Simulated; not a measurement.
# ZnF3Pt, HSE06: a self-consistent calculation at fixed positions

Program: an electronic-structure code (development build), plane waves with its own PAW datasets. The system is an isolated atom, molecule or cluster in a periodic box.

## Input

Lengths are in Å, energies in eV and positions fractional. Keys for the starting density, mixing and convergence are left out.

```yaml
crystal:
  lattice:
    - [16.337373, 0.0, 0.0]
    - [0.0, 16.337373, 0.0]
    - [0.0, 0.0, 16.337373]
  atoms:
    - { symbol: Zn, position: [0.5, 0.5, 0.5] }
    - { symbol: F, position: [0.466201464, 0.591267479, 0.568698439] }
    - { symbol: Pt, position: [0.5, 0.675009547, 0.640200896] }
    - { symbol: F, position: [0.410577864, 0.66240886, 0.711703352] }
    - { symbol: F, position: [0.5556236, 0.603868166, 0.711703352] }
kpoints:
  mp_grid: { grid: [1, 1, 1], shift: [0, 0, 0] }
magnetization:
  spin_polarized: true
scf:
  occupations: { method: fermi_dirac }
hamiltonian:
  pseudopotentials: { kind: paw }
  xc: hse06
basis:
  ecutwfc: 420
```

## Result

- Free energy: -18260.1675 eV per cell, -3652.0335 eV per atom (its zero depends on the PAW datasets)
- Valence electrons: 51
- k-points at the start of the run: 1
- Spin: collinear
- Total spin moment of the cell: about 1.0 μB

Electrons near each atom are the smooth valence density's integral over a sphere (radii in Å: Zn 1.40, F 0.96, Pt 1.40). The spheres may overlap, only waves up to 11 Å⁻¹ are summed, and the values aren't ionic charges. The spin moments are the program's own, from other spheres that don't overlap.

| Atom | Electrons | Spin moment, μB |
|---|---|---|
| Zn 1 | 10.90 | -0.08 |
| F 2 | 6.79 | -0.01 |
| Pt 3 | 17.26 | 0.75 |
| F 4 | 6.73 | 0.14 |
| F 5 | 6.74 | 0.15 |

Long-wave Fourier components of the smooth valence density, as its integral over the cell times exp(-iG·r), in electrons:

| h k l | d, Å | Re | Im |
|---|---|---|---|
| 0 0 1 | 16.337 | -32.3 | 30.3 |
| 0 1 0 | 16.337 | -34.8 | 29.7 |
| 1 0 0 | 16.337 | -48.6 | -2.88 |
| 0 1 1 | 11.552 | 0.44 | -33.1 |
| 0 1 -1 | 11.552 | 47.2 | 2.06 |
| 1 0 1 | 11.552 | 33.3 | -26.6 |
| 1 0 -1 | 11.552 | 29.4 | 30.0 |
| 1 1 0 | 11.552 | 35.9 | -26.7 |
| 1 -1 0 | 11.552 | 30.7 | 29.3 |
| 1 1 1 | 9.432 | -3.03 | 32.2 |
| 1 1 -1 | 9.432 | -45.6 | -4.65 |
| 1 -1 1 | 9.432 | -44.4 | -1.70 |
| 1 -1 -1 | 9.432 | 0.39 | -30.4 |
| 0 0 2 | 8.169 | -0.06 | -27.7 |

This state isn't known to be the ground state.
